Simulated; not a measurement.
# C2NH7, r2SCAN: a self-consistent calculation at fixed positions

Program: an electronic-structure code (development build), plane waves with its own PAW datasets. The system is an isolated atom, molecule or cluster in a periodic box.

## Input

Lengths are in Å, energies in eV and positions fractional. Keys for the starting density, mixing and convergence are left out.

```yaml
crystal:
  lattice:
    - [11.860123, 0.0, 0.0]
    - [0.0, 12.345, 0.0]
    - [0.0, 0.0, 12.457004]
  atoms:
    - { symbol: C, position: [0.44697686, 0.437056506, 0.409868907] }
    - { symbol: "N", position: [0.448104906, 0.462511865, 0.525320487] }
    - { symbol: C, position: [0.529794153, 0.555498054, 0.54252478] }
    - { symbol: H, position: [0.417459688, 0.513387741, 0.372465617] }
    - { symbol: H, position: [0.391210615, 0.375844944, 0.398122229] }
    - { symbol: H, position: [0.520720035, 0.418632703, 0.390052475] }
    - { symbol: H, position: [0.485281745, 0.398841013, 0.562255542] }
    - { symbol: H, position: [0.502010869, 0.624155056, 0.500922171] }
    - { symbol: H, position: [0.608789385, 0.525257913, 0.513616229] }
    - { symbol: H, position: [0.534451015, 0.573354314, 0.627534383] }
kpoints:
  mp_grid: { grid: [1, 1, 1], shift: [0.0, 0.0, 0.0] }
magnetization:
  spin_polarized: false
scf:
  occupations: { method: fixed }
  lower_state_search: "off"
hamiltonian:
  pseudopotentials: { kind: paw }
  xc: r2scan
basis:
  ecutwfc: 500
```

## Result

- Free energy: -1000.1654 eV per cell, -100.0165 eV per atom (its zero depends on the PAW datasets)
- Valence electrons: 20
- k-points at the start of the run: 1
- Spin: not polarised

Electrons near each atom are the smooth valence density's integral over a sphere (radii in Å: C 1.06, N 1.02, H 0.66). The spheres may overlap, only waves up to 11 Å⁻¹ are summed, and the values aren't ionic charges.

| Atom | Electrons |
|---|---|
| C 1 | 4.95 |
| N 2 | 5.44 |
| C 3 | 4.70 |
| H 4 | 0.86 |
| H 5 | 0.99 |
| H 6 | 1.12 |
| H 7 | 1.00 |
| H 8 | 0.94 |
| H 9 | 0.92 |
| H 10 | 0.89 |

Long-wave Fourier components of the smooth valence density, as its integral over the cell times exp(-iG·r), in electrons:

| h k l | d, Å | Re | Im |
|---|---|---|---|
| 0 0 1 | 12.457 | -17.6 | -0.98 |
| 0 1 0 | 12.345 | -17.8 | -1.67 |
| 1 0 0 | 11.860 | -18.2 | -2.45 |
| 0 1 1 | 8.769 | 14.0 | 2.07 |
| 0 1 -1 | 8.769 | 17.4 | 0.53 |
| 1 0 1 | 8.590 | 14.7 | 2.76 |
| 1 0 -1 | 8.590 | 17.3 | 1.27 |
| 1 1 0 | 8.553 | 14.6 | 3.56 |
| 1 -1 0 | 8.553 | 17.9 | 0.75 |
| 1 1 1 | 7.051 | -10.2 | -3.25 |
| 1 1 -1 | 7.051 | -15.5 | -2.49 |
| 1 -1 1 | 7.051 | -16.2 | -1.48 |
| 1 -1 -1 | 7.051 | -15.4 | 0.11 |
| 0 0 2 | 6.229 | 11.7 | 0.83 |

This state isn't known to be the ground state.
